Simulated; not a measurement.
# Dy2Fe4, r2SCAN: a self-consistent calculation at fixed positions

Program: an electronic-structure code (development build), plane waves with its own PAW datasets. The cell is a known structure type with other elements put in, at an estimated volume. It was generated, and needn't be a real material.

## Input

Lengths are in Å, energies in eV and positions fractional. Keys for the starting density, mixing and convergence are left out.

```yaml
crystal:
  lattice:
    - [0.0, 3.742615, 3.742615]
    - [3.742615, 0.0, 3.742615]
    - [3.742615, 3.742615, 0.0]
  atoms:
    - { symbol: Dy, position: [0.0, 0.0, 0.0] }
    - { symbol: Dy, position: [0.25, 0.25, 0.25] }
    - { symbol: Fe, position: [0.625, 0.625, 0.625] }
    - { symbol: Fe, position: [0.125, 0.625, 0.625] }
    - { symbol: Fe, position: [0.625, 0.625, 0.125] }
    - { symbol: Fe, position: [0.625, 0.125, 0.625] }
kpoints:
  mp_grid: { grid: [4, 4, 4], shift: [0.0, 0.0, 0.0] }
magnetization:
  spin_polarized: false
scf:
  occupations: { method: fermi_dirac }
  lower_state_search: standard
hamiltonian:
  pseudopotentials: { kind: paw }
  xc: r2scan
basis:
  ecutwfc: 500
```

## Result

- Free energy: -39166.1128 eV per cell, -6527.6855 eV per atom (its zero depends on the PAW datasets)
- Energy extrapolated to zero smearing: -39165.7032 eV per cell
- Valence electrons: 104
- k-points at the start of the run: 36 (the crystal's symmetry wasn't imposed)
- Spin: not polarised

Electrons near each atom are the smooth valence density's integral over a sphere (radii in Å: Dy 1.40, Fe 1.40). The spheres may overlap, only waves up to 11 Å⁻¹ are summed, and the values aren't ionic charges.

| Atom | Electrons |
|---|---|
| Dy 1 | 17.94 |
| Dy 2 | 17.94 |
| Fe 3 | 15.59 |
| Fe 4 | 15.59 |
| Fe 5 | 15.59 |
| Fe 6 | 15.59 |

Long-wave Fourier components of the smooth valence density, as its integral over the cell times exp(-iG·r), in electrons:

| h k l | d, Å | Re | Im |
|---|---|---|---|
| 0 1 0 | 4.322 | -3.54 | 3.54 |
| 1 0 0 | 4.322 | -3.54 | 3.54 |
| 1 1 1 | 4.322 | -3.54 | -3.54 |
| 0 0 1 | 4.322 | -3.54 | 3.54 |
| 1 1 2 | 2.646 | 22.8 | 0.00 |
| 1 2 1 | 2.646 | 22.8 | 0.00 |
| 1 -1 0 | 2.646 | 22.8 | 0.00 |
| 2 1 1 | 2.646 | 22.8 | 0.00 |
| 0 1 -1 | 2.646 | 22.8 | 0.00 |
| 1 0 -1 | 2.646 | 22.8 | 0.00 |
| 0 2 1 | 2.257 | 23.1 | 23.1 |
| 1 2 2 | 2.257 | 23.1 | -23.1 |
| 2 0 1 | 2.257 | 23.1 | 23.1 |
| 2 1 2 | 2.257 | 23.1 | -23.1 |

This state isn't known to be the ground state.
